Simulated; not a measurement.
# S2Cl8Sm4, PBE: a self-consistent calculation at fixed positions

Program: an electronic-structure code (development build), plane waves with its own PAW datasets. The cell is a crystal's, with a point defect. It was generated, and needn't be a real material.

## Input

Lengths are in Å, energies in eV and positions fractional. Keys for the starting density, mixing and convergence are left out.

```yaml
crystal:
  lattice:
    - [0.108579, 6.44769, 0.121875]
    - [7.371623, -3.094809, 0.00042]
    - [0.905606, -0.115802, -7.223252]
  atoms:
    - { symbol: S, position: [0.940679, 0.993565, 0.738231] }
    - { symbol: Cl, position: [0.0681, 0.996657, 0.255449] }
    - { symbol: Cl, position: [0.304504, 0.835367, 0.899729] }
    - { symbol: Cl, position: [0.47925, 0.187596, 0.584791] }
    - { symbol: Cl, position: [0.708429, 0.171951, 0.09755] }
    - { symbol: Cl, position: [0.498063, 0.829394, 0.416912] }
    - { symbol: Cl, position: [0.145083, 0.446563, 0.65637] }
    - { symbol: S, position: [0.701017, 0.555297, 0.816417] }
    - { symbol: Cl, position: [0.837399, 0.554113, 0.338127] }
    - { symbol: Cl, position: [0.32263, 0.448916, 0.189169] }
    - { symbol: Sm, position: [0.342961, 0.219226, 0.954833] }
    - { symbol: Sm, position: [0.097644, 0.796142, 0.565658] }
    - { symbol: Sm, position: [0.696772, 0.787393, 0.075967] }
    - { symbol: Sm, position: [0.894651, 0.194619, 0.436168] }
kpoints:
  mp_grid: { grid: [3, 3, 3], shift: [0.5, 0.0, 0.0] }
magnetization:
  spin_polarized: false
scf:
  occupations: { method: fermi_dirac }
  lower_state_search: "off"
hamiltonian:
  pseudopotentials: { kind: paw }
  xc: pbe
basis:
  ecutwfc: 420
```

## Result

- Free energy: -43428.0214 eV per cell, -3102.0015 eV per atom (its zero depends on the PAW datasets)
- Energy extrapolated to zero smearing: -43426.4341 eV per cell
- Valence electrons: 132
- k-points at the start of the run: 14
- Spin: not polarised

Electrons near each atom are the smooth valence density's integral over a sphere (radii in Å: S 1.32, Cl 1.28, Sm 1.40). The spheres may overlap, only waves up to 11 Å⁻¹ are summed, and the values aren't ionic charges.

| Atom | Electrons |
|---|---|
| S 1 | 5.39 |
| Cl 2 | 6.36 |
| Cl 3 | 6.24 |
| Cl 4 | 6.21 |
| Cl 5 | 6.28 |
| Cl 6 | 6.24 |
| Cl 7 | 6.22 |
| S 8 | 5.15 |
| Cl 9 | 6.25 |
| Cl 10 | 6.23 |
| Sm 11 | 13.58 |
| Sm 12 | 13.67 |
| Sm 13 | 13.57 |
| Sm 14 | 13.63 |

Long-wave Fourier components of the smooth valence density, as its integral over the cell times exp(-iG·r), in electrons:

| h k l | d, Å | Re | Im |
|---|---|---|---|
| 0 1 0 | 7.372 | 14.8 | -0.05 |
| 0 0 1 | 7.227 | -3.45 | -4.07 |
| 1 0 0 | 5.988 | 6.69 | 0.42 |
| 1 -1 0 | 5.821 | 10.0 | -3.25 |
| 0 1 1 | 5.492 | -1.68 | -1.85 |
| 0 1 -1 | 4.883 | 0.30 | -0.23 |
| 1 -1 -1 | 4.721 | 7.47 | 1.96 |
| 1 0 1 | 4.641 | -10.6 | 1.15 |
| 1 0 -1 | 4.581 | -40.1 | 0.11 |
| 1 -1 1 | 4.367 | 35.4 | -5.61 |
| 1 1 0 | 3.982 | -0.52 | 3.70 |
| 1 -2 0 | 3.837 | -5.09 | -0.72 |
| 0 2 0 | 3.686 | -23.7 | 1.46 |
| 0 0 2 | 3.613 | 18.4 | -3.83 |

This state isn't known to be the ground state.
